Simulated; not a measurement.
# Hf2Re4, RPBE: a self-consistent calculation at fixed positions

Program: an electronic-structure code (development build), plane waves with its own PAW datasets. The cell is a known structure type with other elements put in, at an estimated volume. It was generated, and needn't be a real material.

## Input

Lengths are in Å, energies in eV and positions fractional. Keys for the starting density, mixing and convergence are left out.

```yaml
crystal:
  lattice:
    - [0.0, 3.77306518, 3.77306518]
    - [3.77306518, 0.0, 3.77306518]
    - [3.77306518, 3.77306518, 0.0]
  atoms:
    - { symbol: Hf, position: [0.0, 0.0, 0.0] }
    - { symbol: Hf, position: [0.25, 0.25, 0.25] }
    - { symbol: Re, position: [0.625, 0.625, 0.625] }
    - { symbol: Re, position: [0.125, 0.625, 0.625] }
    - { symbol: Re, position: [0.625, 0.625, 0.125] }
    - { symbol: Re, position: [0.625, 0.125, 0.625] }
kpoints:
  mp_grid: { grid: [4, 4, 4], shift: [0.0, 0.0, 0.0] }
magnetization:
  spin_polarized: false
scf:
  occupations: { method: fermi_dirac }
  lower_state_search: "off"
hamiltonian:
  pseudopotentials: { kind: paw }
  xc: rpbe
basis:
  ecutwfc: 420
```

## Result

- Free energy: -74993.8199 eV per cell, -12498.9700 eV per atom (its zero depends on the PAW datasets)
- Energy extrapolated to zero smearing: -74993.7434 eV per cell
- Valence electrons: 112
- k-points at the start of the run: 8
- Spin: not polarised

Electrons near each atom are the smooth valence density's integral over a sphere (radii in Å: Hf 1.40, Re 1.40). The spheres may overlap, only waves up to 11 Å⁻¹ are summed, and the values aren't ionic charges.

| Atom | Electrons |
|---|---|
| Hf 1 | 23.86 |
| Hf 2 | 23.86 |
| Re 3 | 13.83 |
| Re 4 | 13.83 |
| Re 5 | 13.83 |
| Re 6 | 13.83 |

Long-wave Fourier components of the smooth valence density, as its integral over the cell times exp(-iG·r), in electrons:

| h k l | d, Å | Re | Im |
|---|---|---|---|
| 0 1 0 | 4.357 | 5.33 | -5.33 |
| 1 0 0 | 4.357 | 5.33 | -5.33 |
| 1 1 1 | 4.357 | 5.33 | 5.33 |
| 0 0 1 | 4.357 | 5.33 | -5.33 |
| 0 1 -1 | 2.668 | 31.8 | 0.00 |
| 1 0 -1 | 2.668 | 31.8 | 0.00 |
| 1 1 2 | 2.668 | 31.8 | 0.00 |
| 1 2 1 | 2.668 | 31.8 | 0.00 |
| 1 -1 0 | 2.668 | 31.8 | 0.00 |
| 2 1 1 | 2.668 | 31.8 | 0.00 |
| 2 2 1 | 2.275 | 21.9 | -21.9 |
| 0 2 1 | 2.275 | 21.9 | 21.9 |
| 1 1 -1 | 2.275 | 21.9 | -21.9 |
| 1 2 0 | 2.275 | 21.9 | 21.9 |

This state isn't known to be the ground state.
